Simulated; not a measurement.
# Ir4Lu4Si4, a composed functional: a self-consistent calculation at fixed positions

Program: an electronic-structure code (development build), plane waves with its own PAW datasets. The cell is strained, with displaced atoms. It was generated, and needn't be a real material.

## Input

Lengths are in Å, energies in eV and positions fractional. Keys for the starting density, mixing and convergence are left out.

```yaml
crystal:
  lattice:
    - [6.343774, -0.1487, 0.095903]
    - [-0.092467, 4.041135, 0.104808]
    - [0.107255, 0.188498, 7.290688]
  atoms:
    - { symbol: Ir, position: [0.334167, 0.248082, 0.439182] }
    - { symbol: Ir, position: [0.162658, 0.759724, 0.926131] }
    - { symbol: Ir, position: [0.852061, 0.270366, 0.055553] }
    - { symbol: Ir, position: [0.649556, 0.761461, 0.546788] }
    - { symbol: Lu, position: [0.99163, 0.200212, 0.689099] }
    - { symbol: Lu, position: [0.510156, 0.746284, 0.191036] }
    - { symbol: Lu, position: [0.464962, 0.249365, 0.809038] }
    - { symbol: Lu, position: [0.018542, 0.713972, 0.326036] }
    - { symbol: Si, position: [0.165153, 0.236654, 0.124651] }
    - { symbol: Si, position: [0.344878, 0.707097, 0.615637] }
    - { symbol: Si, position: [0.700434, 0.236585, 0.39644] }
    - { symbol: Si, position: [0.784599, 0.759388, 0.852612] }
kpoints:
  mp_grid: { grid: [3, 5, 3], shift: [0.5, 0.0, 0.5] }
magnetization:
  spin_polarized: false
scf:
  occupations: { method: fermi_dirac }
  lower_state_search: "off"
hamiltonian:
  pseudopotentials: { kind: paw }
  xc: { exchange: b88, correlation: lda }
basis:
  ecutwfc: 420
```

## Result

- Free energy: -110273.6729 eV per cell, -9189.4727 eV per atom (its zero depends on the PAW datasets)
- Energy extrapolated to zero smearing: -110273.6096 eV per cell
- Valence electrons: 184
- k-points at the start of the run: 23
- Spin: not polarised

Electrons near each atom are the smooth valence density's integral over a sphere (radii in Å: Ir 1.40, Lu 1.40, Si 1.40). The spheres may overlap, only waves up to 11 Å⁻¹ are summed, and the values aren't ionic charges.

| Atom | Electrons |
|---|---|
| Ir 1 | 16.53 |
| Ir 2 | 16.37 |
| Ir 3 | 16.48 |
| Ir 4 | 16.92 |
| Lu 5 | 23.34 |
| Lu 6 | 23.15 |
| Lu 7 | 23.32 |
| Lu 8 | 23.24 |
| Si 9 | 4.52 |
| Si 10 | 5.05 |
| Si 11 | 4.37 |
| Si 12 | 4.03 |

Long-wave Fourier components of the smooth valence density, as its integral over the cell times exp(-iG·r), in electrons:

| h k l | d, Å | Re | Im |
|---|---|---|---|
| 0 0 1 | 7.281 | -4.02 | 1.77 |
| 1 0 0 | 6.336 | 0.37 | -5.84 |
| 1 0 1 | 4.856 | 1.64 | 0.40 |
| 1 0 -1 | 4.707 | -4.73 | -1.62 |
| 0 1 0 | 4.034 | 1.44 | 0.39 |
| 0 0 2 | 3.640 | -18.5 | 5.78 |
| 0 1 1 | 3.610 | 45.2 | 7.80 |
| 1 -1 0 | 3.478 | 3.83 | 2.85 |
| 0 1 -1 | 3.452 | -48.0 | -12.7 |
| 1 1 0 | 3.332 | -1.39 | -2.70 |
| 1 0 2 | 3.200 | 26.6 | 6.47 |
| 1 -1 -1 | 3.174 | -28.4 | -11.3 |
| 2 0 0 | 3.168 | 49.0 | 2.86 |
| 1 0 -2 | 3.114 | -22.9 | 1.54 |

This state isn't known to be the ground state.
